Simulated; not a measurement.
# Rb2KF6V, PBE +U: a self-consistent calculation at fixed positions

Program: an electronic-structure code (development build), plane waves with its own PAW datasets. The cell is strained, with displaced atoms. It was generated, and needn't be a real material.

## Input

Lengths are in Å, energies in eV and positions fractional. Keys for the starting density, mixing and convergence are left out.

```yaml
crystal:
  lattice:
    - [0.088802, 4.320042, 4.586847]
    - [4.533862, 0.172123, 4.503526]
    - [4.566748, 4.269607, 0.139237]
  atoms:
    - { symbol: Rb, position: [0.243366, 0.267186, 0.252267] }
    - { symbol: Rb, position: [0.749854, 0.77214, 0.709121] }
    - { symbol: K, position: [0.5218, 0.498511, 0.47166] }
    - { symbol: F, position: [0.802254, 0.27793, 0.179245] }
    - { symbol: F, position: [0.241736, 0.757979, 0.18751] }
    - { symbol: F, position: [0.226283, 0.724109, 0.823631] }
    - { symbol: F, position: [0.76591, 0.218562, 0.823348] }
    - { symbol: F, position: [0.240458, 0.26348, 0.783989] }
    - { symbol: F, position: [0.762178, 0.83334, 0.224846] }
    - { symbol: V, position: [0.986713, 0.014287, 0.008101] }
  symmetry: { detect: false, time_reversal: true }
kpoints:
  mp_grid: { grid: [4, 4, 4], shift: [0.5, 0.5, 0.5] }
magnetization:
  spin_polarized: true
scf:
  occupations: { method: fermi_dirac, width: 0.0138 }
  lower_state_search: "off"
hamiltonian:
  pseudopotentials: { kind: paw }
  xc: pbe
  hubbard:
    projectors: all-electron-ortho-atomic
    sites: [{ species: V, l: d, u: 2.73, j: 0.55 }]
basis:
  ecutwfc: 420
```

## Result

- Free energy: -15844.5386 eV per cell, -1584.4539 eV per atom (its zero depends on the PAW datasets)
- Energy extrapolated to zero smearing: -15844.5386 eV per cell
- Valence electrons: 82
- k-points at the start of the run: 32
- Spin: collinear
- Total spin moment of the cell: about 2.0 μB

Electrons near each atom are the smooth valence density's integral over a sphere (radii in Å: Rb 1.40, K 1.40, F 0.96, V 1.40). The spheres may overlap, only waves up to 11 Å⁻¹ are summed, and the values aren't ionic charges. The spin moments are the program's own, from other spheres that don't overlap.

| Atom | Electrons | Spin moment, μB |
|---|---|---|
| Rb 1 | 7.46 | 0.00 |
| Rb 2 | 7.46 | 0.00 |
| K 3 | 7.99 | 0.00 |
| F 4 | 6.73 | 0.01 |
| F 5 | 6.76 | 0.01 |
| F 6 | 6.69 | 0.01 |
| F 7 | 6.81 | 0.02 |
| F 8 | 6.69 | 0.00 |
| F 9 | 6.77 | 0.02 |
| V 10 | 13.45 | 1.32 |

Eigenvalues of the Hubbard occupation matrices (spin up; spin down):

- V 10 3d: 0.14 0.18 0.23 0.99 0.99; 0.06 0.09 0.12 0.17 0.22

Long-wave Fourier components of the smooth valence density, as its integral over the cell times exp(-iG·r), in electrons:

| h k l | d, Å | Re | Im |
|---|---|---|---|
| 1 1 1 | 5.226 | 11.6 | -1.44 |
| 1 0 0 | 5.088 | 8.79 | 1.38 |
| 0 0 1 | 5.007 | 15.5 | -2.23 |
| 0 1 0 | 4.952 | 5.71 | -1.75 |
| 0 1 1 | 4.504 | 16.5 | -3.67 |
| 1 1 0 | 4.471 | 17.4 | 3.62 |
| 1 0 1 | 4.204 | 18.8 | -2.12 |
| 1 2 1 | 3.191 | 13.7 | 6.92 |
| 1 0 -1 | 3.155 | 13.1 | -0.79 |
| 2 1 1 | 3.144 | 12.8 | 1.88 |
| 1 1 2 | 3.116 | 14.8 | -1.34 |
| 1 -1 0 | 3.032 | 10.2 | 7.10 |
| 0 1 -1 | 2.987 | 11.0 | -1.36 |
| 1 2 2 | 2.740 | 5.70 | -2.77 |

This state isn't known to be the ground state.
